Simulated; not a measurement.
# CuSmO2, r2SCAN +U: a self-consistent calculation at fixed positions

Program: an electronic-structure code (development build), plane waves with its own PAW datasets. The cell is strained, with displaced atoms. It was generated, and needn't be a real material.

## Input

Lengths are in Å, energies in eV and positions fractional. Keys for the starting density, mixing and convergence are left out.

```yaml
crystal:
  lattice:
    - [1.822246, 3.1496, -0.001275]
    - [-1.821949, 3.149428, -0.00083]
    - [-0.000791, -2.101567, 5.663348]
  atoms:
    - { symbol: Cu, position: [0.993347, 0.032317, 0.01299] }
    - { symbol: Sm, position: [0.50056, 0.486159, 0.500582] }
    - { symbol: O, position: [0.113023, 0.118809, 0.317041] }
    - { symbol: O, position: [0.886425, 0.894515, 0.677842] }
kpoints:
  mp_grid: { grid: [6, 6, 3], shift: [0.0, 0.0, 0.5] }
magnetization:
  spin_polarized: false
scf:
  occupations: { method: cold, width: 0.0259 }
hamiltonian:
  pseudopotentials: { kind: paw }
  xc: r2scan
  hubbard:
    projectors: all-electron-ortho-atomic
    sites:
      - { species: Cu, l: d, u: 4.81, j: 0.57 }
      - { species: Sm, l: f, u: 7.4, j: 0.95 }
basis:
  ecutwfc: 500
```

## Result

- Free energy: -16023.7223 eV per cell, -4005.9306 eV per atom (its zero depends on the PAW datasets)
- Energy extrapolated to zero smearing: -16023.7220 eV per cell
- Valence electrons: 47
- k-points at the start of the run: 56
- Spin: not polarised

Electrons near each atom are the smooth valence density's integral over a sphere (radii in Å: Cu 1.40, Sm 1.40, O 0.95). The spheres may overlap, only waves up to 11 Å⁻¹ are summed, and the values aren't ionic charges.

| Atom | Electrons |
|---|---|
| Cu 1 | 19.18 |
| Sm 2 | 13.80 |
| O 3 | 5.79 |
| O 4 | 5.72 |

Eigenvalues of the Hubbard occupation matrices (for one spin):

- Cu 1 3d: 0.88 0.98 0.99 1.00 1.00
- Sm 2 4f: 0.00 0.01 0.01 0.01 0.66 1.00 1.00

Long-wave Fourier components of the smooth valence density, as its integral over the cell times exp(-iG·r), in electrons:

| h k l | d, Å | Re | Im |
|---|---|---|---|
| 0 0 1 | 5.663 | -0.38 | -1.44 |
| 1 0 0 | 3.101 | 12.8 | 0.66 |
| 0 1 0 | 3.101 | 12.6 | -4.05 |
| 1 1 -1 | 3.097 | 13.5 | -2.38 |
| 1 0 -1 | 2.958 | 25.3 | 1.74 |
| 0 1 -1 | 2.957 | 25.3 | -1.13 |
| 1 1 0 | 2.952 | 24.2 | -1.66 |
| 0 0 2 | 2.831 | 16.7 | -2.57 |
| 0 1 1 | 2.532 | 12.9 | -2.97 |
| 1 0 1 | 2.532 | 13.4 | -0.72 |
| 1 1 -2 | 2.531 | 13.8 | 1.17 |
| 1 0 -2 | 2.312 | -1.22 | 2.79 |
| 0 1 -2 | 2.312 | -0.91 | -0.57 |
| 1 1 1 | 2.309 | -1.17 | -3.40 |

A later search on this cell and these settings reached a lower state, so the state above isn't the ground state.
